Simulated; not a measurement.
# SbYb, r2SCAN: a self-consistent calculation at fixed positions

Program: an electronic-structure code (development build), plane waves with its own PAW datasets. The cell is a known structure type with other elements put in, then strained and with its atoms displaced. It was generated, and needn't be a real material.

## Input

Lengths are in Å, energies in eV and positions fractional. Keys for the starting density, mixing and convergence are left out.

```yaml
crystal:
  lattice:
    - [-0.03261, 3.079371, 3.046873]
    - [3.069441, -0.05403, 3.068292]
    - [3.058277, 3.089627, -0.042866]
  atoms:
    - { symbol: Sb, position: [0.980267, 0.001485, 0.01294] }
    - { symbol: Yb, position: [0.491141, 0.498991, 0.512754] }
kpoints:
  mp_grid: { grid: [5, 5, 5], shift: [0.5, 0.5, 0.5] }
magnetization:
  spin_polarized: false
scf:
  occupations: { method: fermi_dirac }
  lower_state_search: standard
hamiltonian:
  pseudopotentials: { kind: paw }
  xc: r2scan
basis:
  ecutwfc: 500
```

## Result

- Free energy: -20307.1308 eV per cell, -10153.5654 eV per atom (its zero depends on the PAW datasets)
- Energy extrapolated to zero smearing: -20307.0575 eV per cell
- Valence electrons: 39
- k-points at the start of the run: 63
- Spin: not polarised

Electrons near each atom are the smooth valence density's integral over a sphere (radii in Å: Sb 1.40, Yb 1.40). The spheres may overlap, only waves up to 11 Å⁻¹ are summed, and the values aren't ionic charges.

| Atom | Electrons |
|---|---|
| Sb 1 | 13.29 |
| Yb 2 | 21.97 |

Long-wave Fourier components of the smooth valence density, as the integral over the cell of the density times exp(-iG·r), in electrons:

| h k l | d, Å | Re | Im |
|---|---|---|---|
| 0 1 0 | 3.601 | -7.76 | -0.21 |
| 0 0 1 | 3.584 | -7.73 | 0.61 |
| 1 0 0 | 3.568 | -7.80 | 0.27 |
| 1 1 1 | 3.518 | -7.74 | 0.66 |
| 1 0 1 | 3.111 | 25.9 | -0.02 |
| 0 1 1 | 3.080 | 25.7 | -2.05 |
| 1 1 0 | 3.079 | 25.6 | 2.07 |
| 0 1 -1 | 2.211 | 19.6 | 1.61 |
| 1 -1 0 | 2.204 | 19.5 | 1.51 |
| 1 0 -1 | 2.185 | 19.2 | 3.07 |
| 1 1 2 | 2.173 | 19.3 | -1.58 |
| 1 2 1 | 2.170 | 19.3 | 0.00 |
| 2 1 1 | 2.166 | 19.2 | 1.48 |
| 1 -1 1 | 1.889 | -5.83 | 0.62 |

This state isn't known to be the ground state.
